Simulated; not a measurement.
# Ba2I2F2, a composed functional: a self-consistent calculation at fixed positions

Program: an electronic-structure code (development build), plane waves with its own PAW datasets. The cell is strained, with displaced atoms. It was generated, and needn't be a real material. It carries a charge of +1 e.

## Input

Lengths are in Å, energies in eV and positions fractional. Keys for the starting density, mixing and convergence are left out.

```yaml
crystal:
  lattice:
    - [4.533796, 0.017722, 0.082738]
    - [0.017722, 4.743401, -0.036659]
    - [0.141547, -0.062715, 7.849568]
  atoms:
    - { symbol: Ba, position: [0.287598, 0.240543, 0.170573] }
    - { symbol: Ba, position: [0.730219, 0.743532, 0.834766] }
    - { symbol: I, position: [0.253487, 0.25365, 0.644278] }
    - { symbol: I, position: [0.757065, 0.768386, 0.360392] }
    - { symbol: F, position: [0.755706, 0.244087, 0.997595] }
    - { symbol: F, position: [0.251222, 0.754828, 0.004491] }
kpoints:
  mp_grid: { grid: [4, 4, 3], shift: [0.5, 0.0, 0.5] }
magnetization:
  spin_polarized: false
scf:
  occupations: { method: fermi_dirac }
  lower_state_search: "off"
hamiltonian:
  pseudopotentials: { kind: paw }
  xc: { exchange: r2scan, correlation: pbesol }
total_charge: 1
basis:
  ecutwfc: 500
```

## Result

- Free energy: -28666.7662 eV per cell, -4777.7944 eV per atom (its zero depends on the PAW datasets)
- Energy extrapolated to zero smearing: -28666.6666 eV per cell
- Valence electrons: 67
- k-points at the start of the run: 24
- Spin: not polarised

Electrons near each atom are the smooth valence density's integral over a sphere (radii in Å: Ba 1.40, I 1.40, F 0.96). The spheres may overlap, only waves up to 11 Å⁻¹ are summed, and the values aren't ionic charges.

| Atom | Electrons |
|---|---|
| Ba 1 | 7.31 |
| Ba 2 | 7.30 |
| I 3 | 15.00 |
| I 4 | 15.00 |
| F 5 | 6.74 |
| F 6 | 6.74 |

Long-wave Fourier components of the smooth valence density, as the integral over the cell of the density times exp(-iG·r), in electrons:

| h k l | d, Å | Re | Im |
|---|---|---|---|
| 0 0 1 | 7.845 | 2.22 | 0.06 |
| 0 1 0 | 4.743 | 1.81 | -0.08 |
| 1 0 0 | 4.532 | -1.62 | 0.10 |
| 0 1 -1 | 4.088 | -10.8 | 1.73 |
| 0 1 1 | 4.030 | 10.3 | -1.87 |
| 1 0 1 | 3.987 | 9.25 | -0.20 |
| 0 0 2 | 3.922 | 2.05 | 0.17 |
| 1 0 -1 | 3.864 | -11.0 | 0.05 |
| 1 1 0 | 3.290 | -17.8 | 2.05 |
| 1 -1 0 | 3.263 | 17.7 | 0.26 |
| 1 -1 1 | 3.054 | -21.2 | -0.19 |
| 1 1 1 | 3.050 | 22.5 | -1.83 |
| 0 1 -2 | 3.047 | 25.6 | -0.29 |
| 1 0 2 | 3.021 | -25.3 | 1.71 |

This state isn't known to be the ground state.
